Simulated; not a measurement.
# Tl4Pb2Hf2S8, PBE: a self-consistent calculation at fixed positions

Program: an electronic-structure code (development build), plane waves with its own PAW datasets. The cell is strained, with displaced atoms. It was generated, and needn't be a real material.

## Input

Lengths are in Å, energies in eV and positions fractional. Keys for the starting density, mixing and convergence are left out.

```yaml
crystal:
  lattice:
    - [0.147595, 8.098093, -0.058175]
    - [7.653689, -3.910257, 0.064751]
    - [2.182694, 0.084528, -6.392663]
  atoms:
    - { symbol: Tl, position: [0.641252, 0.495387, 0.757672] }
    - { symbol: Tl, position: [0.129752, 0.489747, 0.734219] }
    - { symbol: Tl, position: [0.382373, 0.514239, 0.231937] }
    - { symbol: Tl, position: [0.862441, 0.502628, 0.26258] }
    - { symbol: Pb, position: [0.633557, 0.000997, 0.758457] }
    - { symbol: Pb, position: [0.38271, 0.006753, 0.239607] }
    - { symbol: Hf, position: [0.139017, 0.015274, 0.74901] }
    - { symbol: Hf, position: [0.860804, 0.993161, 0.24814] }
    - { symbol: S, position: [0.18555, 0.190281, 0.993175] }
    - { symbol: S, position: [0.002562, 0.780497, 0.520064] }
    - { symbol: S, position: [0.781785, 0.800536, 0.017351] }
    - { symbol: S, position: [0.978411, 0.186145, 0.48511] }
    - { symbol: S, position: [0.455745, 0.2282, 0.530762] }
    - { symbol: S, position: [0.218086, 0.772193, 0.979112] }
    - { symbol: S, position: [0.556583, 0.771796, 0.47799] }
    - { symbol: S, position: [0.784908, 0.220813, 0.00674] }
kpoints:
  mp_grid: { grid: [3, 3, 3], shift: [0.5, 0.0, 0.0] }
magnetization:
  spin_polarized: false
scf:
  occupations: { method: fermi_dirac }
  lower_state_search: "off"
hamiltonian:
  pseudopotentials: { kind: paw }
  xc: pbe
basis:
  ecutwfc: 420
```

## Result

- Free energy: -108262.0932 eV per cell, -6766.3808 eV per atom (its zero depends on the PAW datasets)
- Energy extrapolated to zero smearing: -108262.0929 eV per cell
- Valence electrons: 180
- k-points at the start of the run: 14
- Spin: not polarised

Electrons near each atom are the smooth valence density's integral over a sphere (radii in Å: Tl 1.40, Pb 1.40, Hf 1.40, S 1.32). The spheres may overlap, only waves up to 11 Å⁻¹ are summed, and the values aren't ionic charges.

| Atom | Electrons |
|---|---|
| Tl 1 | 11.20 |
| Tl 2 | 11.20 |
| Tl 3 | 11.18 |
| Tl 4 | 11.18 |
| Pb 5 | 11.91 |
| Pb 6 | 11.84 |
| Hf 7 | 23.83 |
| Hf 8 | 23.96 |
| S 9 | 5.42 |
| S 10 | 5.28 |
| S 11 | 5.40 |
| S 12 | 5.37 |
| S 13 | 5.32 |
| S 14 | 5.29 |
| S 15 | 5.33 |
| S 16 | 5.36 |

Long-wave Fourier components of the smooth valence density, as its integral over the cell times exp(-iG·r), in electrons:

| h k l | d, Å | Re | Im |
|---|---|---|---|
| 0 1 0 | 7.322 | 36.3 | -1.19 |
| 1 0 0 | 7.174 | 18.7 | 3.74 |
| 1 -1 0 | 6.996 | 21.0 | 1.60 |
| 0 0 1 | 6.402 | 1.45 | 0.61 |
| 0 1 1 | 5.825 | 7.69 | -0.32 |
| 1 0 1 | 5.236 | 21.9 | 1.49 |
| 1 -1 -1 | 5.090 | -20.4 | 1.66 |
| 1 -1 1 | 4.426 | 16.8 | 1.34 |
| 1 0 -1 | 4.421 | -19.4 | -2.51 |
| 1 1 0 | 4.236 | 11.8 | -1.63 |
| 0 1 -1 | 4.202 | -2.62 | 0.06 |
| 1 -2 0 | 4.126 | 17.4 | 2.68 |
| 1 1 1 | 4.110 | 21.1 | -2.10 |
| 2 -1 0 | 4.047 | -5.08 | 0.59 |

This state isn't known to be the ground state.
